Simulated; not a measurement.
# ErO4Bi2Cl, revPBE: a self-consistent calculation at fixed positions

Program: an electronic-structure code (development build), plane waves with its own PAW datasets. The cell matches entry 1526503 of the Crystallography Open Database, at 0.982 times its volume per atom.

## Input

Lengths are in Å, energies in eV and positions fractional. Keys for the starting density, mixing and convergence are left out.

```yaml
crystal:
  lattice:
    - [3.81761658, 0.0, 0.0]
    - [0.0, 3.81761658, 0.0]
    - [0.0, 0.0, 8.82226912]
  atoms:
    - { symbol: Er, position: [0.0, 0.0, 0.0] }
    - { symbol: O, position: [0.5, 0.0, 0.848] }
    - { symbol: O, position: [0.0, 0.5, 0.848] }
    - { symbol: O, position: [0.5, 0.0, 0.152] }
    - { symbol: O, position: [0.0, 0.5, 0.152] }
    - { symbol: Bi, position: [0.5, 0.5, 0.7196] }
    - { symbol: Bi, position: [0.5, 0.5, 0.2804] }
    - { symbol: Cl, position: [0.0, 0.0, 0.5] }
kpoints:
  mp_grid: { grid: [5, 5, 2], shift: [0.0, 0.0, 0.0] }
magnetization:
  spin_polarized: false
scf:
  occupations: { method: methfessel_paxton, width: 0.0487 }
  lower_state_search: "off"
hamiltonian:
  pseudopotentials: { kind: paw }
  xc: revpbe
basis:
  ecutwfc: 420
```

## Result

- Free energy: -40270.6763 eV per cell, -5033.8345 eV per atom (its zero depends on the PAW datasets)
- Energy extrapolated to zero smearing: -40270.6748 eV per cell
- Valence electrons: 83
- k-points at the start of the run: 12
- Spin: not polarised

Electrons near each atom are the smooth valence density's integral over a sphere (radii in Å: Er 1.40, O 0.95, Bi 1.40, Cl 1.28). The spheres may overlap, only waves up to 11 Å⁻¹ are summed, and the values aren't ionic charges.

| Atom | Electrons |
|---|---|
| Er 1 | 20.12 |
| O 2 | 5.72 |
| O 3 | 5.72 |
| O 4 | 5.72 |
| O 5 | 5.72 |
| Bi 6 | 12.77 |
| Bi 7 | 12.77 |
| Cl 8 | 6.22 |

Long-wave Fourier components of the smooth valence density, as its integral over the cell times exp(-iG·r), in electrons:

| h k l | d, Å | Re | Im |
|---|---|---|---|
| 0 0 1 | 8.822 | 22.5 | 0.00 |
| 0 0 2 | 4.411 | -4.06 | 0.00 |
| 0 1 0 | 3.818 | 1.96 | 0.00 |
| 1 0 0 | 3.818 | 1.96 | 0.00 |
| 0 1 1 | 3.504 | 15.2 | 0.00 |
| 0 1 -1 | 3.504 | 15.2 | 0.00 |
| 1 0 1 | 3.504 | 15.2 | 0.00 |
| 1 0 -1 | 3.504 | 15.2 | 0.00 |
| 0 0 3 | 2.941 | 2.08 | 0.00 |
| 0 1 2 | 2.887 | 31.5 | 0.00 |
| 0 1 -2 | 2.887 | 31.5 | 0.00 |
| 1 0 2 | 2.887 | 31.5 | 0.00 |
| 1 0 -2 | 2.887 | 31.5 | 0.00 |
| 1 1 0 | 2.700 | 13.6 | 0.00 |

This state isn't known to be the ground state.
